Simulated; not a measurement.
# Ba2O6MoFe, PBE: a self-consistent calculation at fixed positions

Program: an electronic-structure code (development build), plane waves with its own PAW datasets. The cell is a crystal's, with a point defect. It was generated, and needn't be a real material.

## Input

Lengths are in Å, energies in eV and positions fractional. Keys for the starting density, mixing and convergence are left out.

```yaml
crystal:
  lattice:
    - [-0.001797, 4.150724, 4.167974]
    - [4.131283, 0.004301, 4.161876]
    - [4.121851, 4.135194, 0.013733]
  atoms:
    - { symbol: Ba, position: [0.295204, 0.220007, 0.245694] }
    - { symbol: Ba, position: [0.699792, 0.819263, 0.788334] }
    - { symbol: O, position: [0.501399, 0.554855, 0.458836] }
    - { symbol: Mo, position: [0.007158, 0.016405, 0.992669] }
    - { symbol: O, position: [0.776602, 0.290567, 0.213975] }
    - { symbol: O, position: [0.217162, 0.72944, 0.247578] }
    - { symbol: Fe, position: [0.267686, 0.712287, 0.766677] }
    - { symbol: O, position: [0.747806, 0.301174, 0.728039] }
    - { symbol: O, position: [0.261631, 0.209462, 0.764012] }
    - { symbol: O, position: [0.75405, 0.714758, 0.249497] }
kpoints:
  mp_grid: { grid: [4, 4, 4], shift: [0.0, 0.5, 0.5] }
magnetization:
  spin_polarized: false
scf:
  occupations: { method: fermi_dirac }
  lower_state_search: "off"
hamiltonian:
  pseudopotentials: { kind: paw }
  xc: pbe
basis:
  ecutwfc: 420
```

## Result

- Free energy: -24734.1855 eV per cell, -2473.4186 eV per atom (its zero depends on the PAW datasets)
- Energy extrapolated to zero smearing: -24734.0512 eV per cell
- Valence electrons: 86
- k-points at the start of the run: 32
- Spin: not polarised

Electrons near each atom are the smooth valence density's integral over a sphere (radii in Å: Ba 1.40, O 0.95, Mo 1.40, Fe 1.40). The spheres may overlap, only waves up to 11 Å⁻¹ are summed, and the values aren't ionic charges.

| Atom | Electrons |
|---|---|
| Ba 1 | 7.43 |
| Ba 2 | 7.47 |
| O 3 | 5.33 |
| Mo 4 | 13.22 |
| O 5 | 5.51 |
| O 6 | 5.57 |
| Fe 7 | 15.88 |
| O 8 | 5.50 |
| O 9 | 5.66 |
| O 10 | 5.48 |

Long-wave Fourier components of the smooth valence density, as its integral over the cell times exp(-iG·r), in electrons:

| h k l | d, Å | Re | Im |
|---|---|---|---|
| 1 0 0 | 4.792 | 1.88 | -8.73 |
| 1 1 1 | 4.789 | 4.46 | 8.43 |
| 0 1 0 | 4.782 | 2.62 | 8.57 |
| 0 0 1 | 4.768 | 9.67 | 7.50 |
| 1 1 0 | 4.158 | 21.2 | -4.32 |
| 1 0 1 | 4.141 | 22.1 | -3.13 |
| 0 1 1 | 4.127 | 7.27 | 1.67 |
| 2 1 1 | 2.941 | 16.6 | -7.83 |
| 1 2 1 | 2.932 | 1.29 | -9.36 |
| 1 -1 0 | 2.927 | 1.34 | 1.59 |
| 0 1 -1 | 2.927 | 15.1 | -2.87 |
| 1 0 -1 | 2.927 | 1.85 | 1.03 |
| 1 1 2 | 2.919 | 1.83 | -1.35 |
| 2 2 1 | 2.509 | 4.21 | 7.37 |

This state isn't known to be the ground state.
